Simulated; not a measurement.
# CsO2Ti3, r2SCAN: a self-consistent calculation at fixed positions

Program: an electronic-structure code (development build), plane waves with its own PAW datasets. The cell is a known structure type with other elements put in, at an estimated volume. It was generated, and needn't be a real material.

## Input

Lengths are in Å, energies in eV and positions fractional. Keys for the starting density, mixing and convergence are left out.

```yaml
crystal:
  lattice:
    - [2.64567747, 4.58244444, 0.0]
    - [-2.64567747, 4.58244444, 0.0]
    - [0.0, 0.0, 5.48486731]
  atoms:
    - { symbol: Cs, position: [0.0, 0.0, 0.5] }
    - { symbol: O, position: [0.3333, 0.3334, 0.19] }
    - { symbol: O, position: [0.6667, 0.6666, 0.81] }
    - { symbol: Ti, position: [0.5, 0.0, 0.0] }
    - { symbol: Ti, position: [0.5, 0.5, 0.0] }
    - { symbol: Ti, position: [0.0, 0.5, 0.0] }
kpoints:
  mp_grid: { grid: [4, 4, 4], shift: [0.0, 0.0, 0.5] }
magnetization:
  spin_polarized: false
scf:
  occupations: { method: fermi_dirac, width: 0.0231 }
  lower_state_search: "off"
hamiltonian:
  pseudopotentials: { kind: paw }
  xc: r2scan
basis:
  ecutwfc: 500
```

## Result

- Free energy: -14336.8212 eV per cell, -2389.4702 eV per atom (its zero depends on the PAW datasets)
- Energy extrapolated to zero smearing: -14336.8183 eV per cell
- Valence electrons: 57
- k-points at the start of the run: 20
- Spin: not polarised

Electrons near each atom are the smooth valence density's integral over a sphere (radii in Å: Cs 1.40, O 0.95, Ti 1.40). The spheres may overlap, only waves up to 11 Å⁻¹ are summed, and the values aren't ionic charges.

| Atom | Electrons |
|---|---|
| Cs 1 | 6.70 |
| O 2 | 5.91 |
| O 3 | 5.91 |
| Ti 4 | 11.71 |
| Ti 5 | 11.71 |
| Ti 6 | 11.71 |

Long-wave Fourier components of the smooth valence density, as its integral over the cell times exp(-iG·r), in electrons:

| h k l | d, Å | Re | Im |
|---|---|---|---|
| 0 0 1 | 5.485 | 28.2 | 0.00 |
| 0 1 0 | 4.582 | -9.30 | 0.00 |
| 1 1 0 | 4.582 | -9.29 | 0.00 |
| 1 0 0 | 4.582 | -9.29 | 0.00 |
| 0 1 1 | 3.517 | -21.4 | 0.00 |
| 0 1 -1 | 3.517 | -6.12 | 0.00 |
| 1 1 1 | 3.517 | -6.11 | 0.00 |
| 1 1 -1 | 3.517 | -21.4 | 0.00 |
| 1 0 1 | 3.517 | -21.4 | 0.00 |
| 1 0 -1 | 3.517 | -6.11 | 0.00 |
| 0 0 2 | 2.742 | 17.2 | 0.00 |
| 1 2 0 | 2.646 | 4.30 | 0.00 |
| 1 -1 0 | 2.646 | 4.30 | 0.00 |
| 2 1 0 | 2.646 | 4.30 | 0.00 |

This state isn't known to be the ground state.
